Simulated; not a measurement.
# Br2O2Sc2, r2SCAN: a self-consistent calculation at fixed positions

Program: an electronic-structure code (development build), plane waves with its own PAW datasets. The cell is strained, with displaced atoms. It was generated, and needn't be a real material.

## Input

Lengths are in Å, energies in eV and positions fractional. Keys for the starting density, mixing and convergence are left out.

```yaml
crystal:
  lattice:
    - [3.59813, -0.048361, -0.034903]
    - [-0.053861, 4.114484, -0.01657]
    - [-0.085524, -0.036457, 8.938707]
  atoms:
    - { symbol: Br, position: [0.250599, 0.23092, 0.171141] }
    - { symbol: Br, position: [0.736077, 0.75836, 0.837442] }
    - { symbol: O, position: [0.75215, 0.753419, 0.469874] }
    - { symbol: O, position: [0.261339, 0.251221, 0.533171] }
    - { symbol: Sc, position: [0.743491, 0.2655, 0.396454] }
    - { symbol: Sc, position: [0.259808, 0.752, 0.603122] }
kpoints:
  mp_grid: { grid: [5, 5, 2], shift: [0.5, 0.5, 0.0] }
magnetization:
  spin_polarized: false
scf:
  occupations: { method: fermi_dirac }
  lower_state_search: "off"
hamiltonian:
  pseudopotentials: { kind: paw }
  xc: r2scan
basis:
  ecutwfc: 500
```

## Result

- Free energy: -11016.9868 eV per cell, -1836.1645 eV per atom (its zero depends on the PAW datasets)
- Energy extrapolated to zero smearing: -11016.9868 eV per cell
- Valence electrons: 48
- k-points at the start of the run: 26
- Spin: not polarised

Electrons near each atom are the smooth valence density's integral over a sphere (radii in Å: Br 1.40, O 0.95, Sc 1.40). The spheres may overlap, only waves up to 11 Å⁻¹ are summed, and the values aren't ionic charges.

| Atom | Electrons |
|---|---|
| Br 1 | 6.12 |
| Br 2 | 6.10 |
| O 3 | 5.75 |
| O 4 | 5.74 |
| Sc 5 | 9.63 |
| Sc 6 | 9.62 |

Long-wave Fourier components of the smooth valence density, as the integral over the cell of the density times exp(-iG·r), in electrons:

| h k l | d, Å | Re | Im |
|---|---|---|---|
| 0 0 1 | 8.937 | -21.0 | -0.07 |
| 0 0 2 | 4.469 | 9.44 | 0.11 |
| 0 1 0 | 4.113 | 0.17 | 0.05 |
| 0 1 -1 | 3.749 | 14.5 | -0.06 |
| 0 1 1 | 3.724 | -12.9 | 0.35 |
| 1 0 0 | 3.597 | -1.40 | 0.01 |
| 1 0 -1 | 3.359 | -3.32 | 0.56 |
| 1 0 1 | 3.314 | 4.68 | -0.29 |
| 0 1 -2 | 3.039 | -4.01 | 1.13 |
| 0 1 2 | 3.014 | 3.28 | -0.38 |
| 0 0 3 | 2.979 | -8.72 | 0.70 |
| 1 0 -2 | 2.829 | 18.9 | 0.20 |
| 1 0 2 | 2.776 | -19.0 | 0.37 |
| 1 -1 0 | 2.744 | 1.84 | -0.71 |

This state isn't known to be the ground state.
